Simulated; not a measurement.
# GeRu2Se4Cd, PBE: a self-consistent calculation at fixed positions

Program: an electronic-structure code (development build), plane waves with its own PAW datasets. The cell is a known structure type with other elements put in, then strained and with its atoms displaced. It was generated, and needn't be a real material.

## Input

Lengths are in Å, energies in eV and positions fractional. Keys for the starting density, mixing and convergence are left out.

```yaml
crystal:
  lattice:
    - [0.015319, 5.890762, 0.018929]
    - [5.989413, 0.015319, -0.102404]
    - [3.100823, 2.934841, -5.772933]
  atoms:
    - { symbol: Ge, position: [0.492126, 0.503548, 0.004105] }
    - { symbol: Ru, position: [0.244453, 0.756266, 0.498239], spin: 2, spin_axis: [-0.8963, 0.25461, 0.36308] }
    - { symbol: Ru, position: [0.746163, 0.257276, 0.494798], spin: 2, spin_axis: [0.92658, -0.33471, 0.1715] }
    - { symbol: Se, position: [0.423914, 0.413391, 0.721908] }
    - { symbol: Se, position: [0.591355, 0.139744, 0.27231] }
    - { symbol: Se, position: [0.870261, 0.854588, 0.733139] }
    - { symbol: Se, position: [0.135995, 0.603026, 0.260899] }
    - { symbol: Cd, position: [0.985554, 0.000778, 0.999078] }
kpoints:
  mp_grid: { grid: [4, 4, 3], shift: [0.5, 0.0, 0.0] }
magnetization:
  noncollinear: true
  spin_orbit: false
scf:
  occupations: { method: fermi_dirac }
hamiltonian:
  pseudopotentials: { kind: paw }
  xc: pbe
basis:
  ecutwfc: 420
```

## Result

- Free energy: -46182.2946 eV per cell, -5772.7868 eV per atom (its zero depends on the PAW datasets)
- Energy extrapolated to zero smearing: -46182.1948 eV per cell
- Valence electrons: 130
- k-points at the start of the run: 24
- Spin: spinor wavefunctions
- Total spin moment of the cell: about (0.0, 0.0, 0.0) μB

Electrons near each atom are the smooth valence density's integral over a sphere (radii in Å: Ge 1.40, Ru 1.40, Se 1.40, Cd 1.40). The spheres may overlap, only waves up to 11 Å⁻¹ are summed, and the values aren't ionic charges. The spin moments are the program's own, under a smooth weight round each atom that overlaps its neighbours', so an atom can show some of a neighbour's spin and they needn't add up to the total.

| Atom | Electrons | Spin moment (x, y, z), μB |
|---|---|---|
| Ge 1 | 12.98 | 0.00, 0.00, 0.00 |
| Ru 2 | 15.06 | -0.01, 0.00, 0.00 |
| Ru 3 | 15.05 | 0.01, 0.00, 0.00 |
| Se 4 | 15.10 | 0.00, 0.00, 0.00 |
| Se 5 | 15.11 | 0.00, 0.00, 0.00 |
| Se 6 | 15.12 | 0.00, 0.00, 0.00 |
| Se 7 | 15.11 | 0.00, 0.00, 0.00 |
| Cd 8 | 18.63 | 0.00, 0.00, 0.00 |

Long-wave Fourier components of the smooth valence density, as its integral over the cell times exp(-iG·r), in electrons:

| h k l | d, Å | Re | Im |
|---|---|---|---|
| 0 0 1 | 5.729 | -4.58 | -0.93 |
| 0 1 1 | 5.382 | -0.36 | 0.63 |
| 1 0 0 | 5.253 | -0.06 | 1.74 |
| 0 1 0 | 5.233 | -0.48 | 1.68 |
| 1 0 1 | 5.225 | 0.70 | 0.87 |
| 1 1 1 | 4.210 | 4.03 | 2.33 |
| 1 -1 0 | 4.188 | 3.53 | -2.76 |
| 1 -1 -1 | 3.428 | 44.4 | -41.7 |
| 1 1 2 | 3.424 | 45.5 | -43.9 |
| 1 1 0 | 3.361 | 47.8 | 45.7 |
| 1 -1 1 | 3.336 | 45.2 | 49.5 |
| 0 1 2 | 3.271 | 10.3 | 1.85 |
| 1 0 -1 | 3.214 | 11.0 | 0.39 |
| 1 0 2 | 3.195 | 6.67 | 1.03 |

This state isn't known to be the ground state.
